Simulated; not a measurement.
# P2Be4O6F2, r2SCAN: a self-consistent calculation at fixed positions

Program: an electronic-structure code (development build), plane waves with its own PAW datasets. The cell is a known structure type with other elements put in, then strained and with its atoms displaced. It was generated, and needn't be a real material.

## Input

Lengths are in Å, energies in eV and positions fractional. Keys for the starting density, mixing and convergence are left out.

```yaml
crystal:
  lattice:
    - [4.873121, -0.097979, -0.077986]
    - [-2.521412, 4.230167, 0.074056]
    - [-2.610872, 1.518527, 9.330339]
  atoms:
    - { symbol: P, position: [0.748953, 0.251938, 0.251679] }
    - { symbol: P, position: [0.242138, 0.739133, 0.754636] }
    - { symbol: Be, position: [0.438882, 0.562856, 0.307876] }
    - { symbol: Be, position: [0.059746, 0.940176, 0.184628] }
    - { symbol: Be, position: [0.568013, 0.445344, 0.68942] }
    - { symbol: Be, position: [0.935216, 0.05544, 0.812015] }
    - { symbol: O, position: [0.05762, 0.248998, 0.246775] }
    - { symbol: O, position: [0.750386, 0.565165, 0.24535] }
    - { symbol: O, position: [0.445114, 0.942689, 0.25247] }
    - { symbol: O, position: [0.940168, 0.755387, 0.749086] }
    - { symbol: O, position: [0.24673, 0.436022, 0.748764] }
    - { symbol: O, position: [0.559461, 0.058989, 0.751291] }
    - { symbol: F, position: [0.491055, 0.487232, 0.498326] }
    - { symbol: F, position: [0.998238, 0.001924, 0.002668] }
kpoints:
  mp_grid: { grid: [5, 5, 2], shift: [0.5, 0.5, 0.5] }
magnetization:
  spin_polarized: false
scf:
  occupations: { method: fermi_dirac }
  lower_state_search: "off"
hamiltonian:
  pseudopotentials: { kind: paw }
  xc: r2scan
basis:
  ecutwfc: 500
```

## Result

- Free energy: -6925.3194 eV per cell, -494.6657 eV per atom (its zero depends on the PAW datasets)
- Energy extrapolated to zero smearing: -6925.2010 eV per cell
- Valence electrons: 68
- k-points at the start of the run: 25
- Spin: not polarised

Electrons near each atom are the smooth valence density's integral over a sphere (radii in Å: P 1.39, Be 1.31, O 0.95, F 0.96). The spheres may overlap, only waves up to 11 Å⁻¹ are summed, and the values aren't ionic charges.

| Atom | Electrons |
|---|---|
| P 1 | 8.98 |
| P 2 | 8.81 |
| Be 3 | 2.75 |
| Be 4 | 2.96 |
| Be 5 | 2.76 |
| Be 6 | 2.80 |
| O 7 | 5.98 |
| O 8 | 5.99 |
| O 9 | 6.04 |
| O 10 | 6.02 |
| O 11 | 5.98 |
| O 12 | 5.98 |
| F 13 | 6.74 |
| F 14 | 6.76 |

Long-wave Fourier components of the smooth valence density, as its integral over the cell times exp(-iG·r), in electrons:

| h k l | d, Å | Re | Im |
|---|---|---|---|
| 0 0 1 | 9.275 | 0.33 | -0.17 |
| 0 0 2 | 4.638 | -27.4 | -0.18 |
| 1 -1 -1 | 4.255 | 0.10 | 0.37 |
| 0 1 0 | 4.122 | 0.08 | -0.57 |
| 1 0 0 | 4.079 | 0.26 | -0.03 |
| 1 -1 0 | 4.052 | 6.77 | 0.35 |
| 0 1 1 | 4.019 | 6.36 | 0.44 |
| 1 0 -1 | 3.984 | 6.28 | 0.18 |
| 1 -1 -2 | 3.705 | 19.0 | 0.68 |
| 0 1 -1 | 3.557 | 18.5 | 0.63 |
| 1 0 1 | 3.526 | 18.9 | 0.50 |
| 0 1 2 | 3.367 | -0.28 | -0.36 |
| 1 0 -2 | 3.349 | -0.44 | 0.27 |
| 1 -1 1 | 3.337 | 0.07 | 0.13 |

This state isn't known to be the ground state.
